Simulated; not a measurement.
# Pd2SmAl3, PBE: a self-consistent calculation at fixed positions

Program: an electronic-structure code (development build), plane waves with its own PAW datasets. The cell is a slab in vacuum. It was generated, and needn't be a real material.

## Input

Lengths are in Å, energies in eV and positions fractional. Keys for the starting density, mixing and convergence are left out.

```yaml
crystal:
  lattice:
    - [5.519453, 0.0, 0.0]
    - [-0.103713, 4.232442, 0.0]
    - [0.0, 0.0, 12.745089]
  atoms:
    - { symbol: Pd, position: [0.427861, 0.009373, 0.085013] }
    - { symbol: Pd, position: [0.917672, 0.943294, 0.156749] }
    - { symbol: Sm, position: [0.462178, 0.944732, 0.287688] }
    - { symbol: Al, position: [0.734488, 0.47444, 0.106155] }
    - { symbol: Al, position: [0.159305, 0.58815, 0.110442] }
    - { symbol: Al, position: [0.878337, 0.476587, 0.301327] }
kpoints:
  mp_grid: { grid: [3, 4, 1], shift: [0.5, 0.5, 0.0] }
magnetization:
  spin_polarized: false
scf:
  occupations: { method: cold, width: 0.031 }
  lower_state_search: "off"
hamiltonian:
  pseudopotentials: { kind: paw }
  xc: pbe
basis:
  ecutwfc: 420
```

## Result

- Free energy: -23797.0929 eV per cell, -3966.1822 eV per atom (its zero depends on the PAW datasets)
- Energy extrapolated to zero smearing: -23797.0937 eV per cell
- Valence electrons: 61
- k-points at the start of the run: 6
- Spin: not polarised

Electrons near each atom are the smooth valence density's integral over a sphere (radii in Å: Pd 1.40, Sm 1.40, Al 1.40). The spheres may overlap, only waves up to 11 Å⁻¹ are summed, and the values aren't ionic charges.

| Atom | Electrons |
|---|---|
| Pd 1 | 17.41 |
| Pd 2 | 17.64 |
| Sm 3 | 13.75 |
| Al 4 | 2.41 |
| Al 5 | 2.71 |
| Al 6 | 1.95 |

Long-wave Fourier components of the smooth valence density, as its integral over the cell times exp(-iG·r), in electrons:

| h k l | d, Å | Re | Im |
|---|---|---|---|
| 0 0 1 | 12.745 | 24.7 | -44.5 |
| 0 0 2 | 6.372 | -11.5 | -26.0 |
| 1 0 0 | 5.518 | -10.7 | -0.43 |
| 1 0 1 | 5.064 | -0.16 | 4.81 |
| 1 0 -1 | 5.064 | -2.96 | -7.13 |
| 0 0 3 | 4.248 | -7.47 | -9.82 |
| 0 1 0 | 4.232 | 34.6 | 8.33 |
| 1 0 2 | 4.171 | -0.04 | -9.09 |
| 1 0 -2 | 4.171 | -3.57 | 1.04 |
| 0 1 1 | 4.017 | 23.2 | -23.9 |
| 0 1 -1 | 4.017 | 8.32 | 27.1 |
| 0 1 2 | 3.526 | -3.97 | -22.5 |
| 0 1 -2 | 3.526 | -8.93 | 12.4 |
| 1 -1 0 | 3.399 | -9.38 | -4.13 |

This state isn't known to be the ground state.
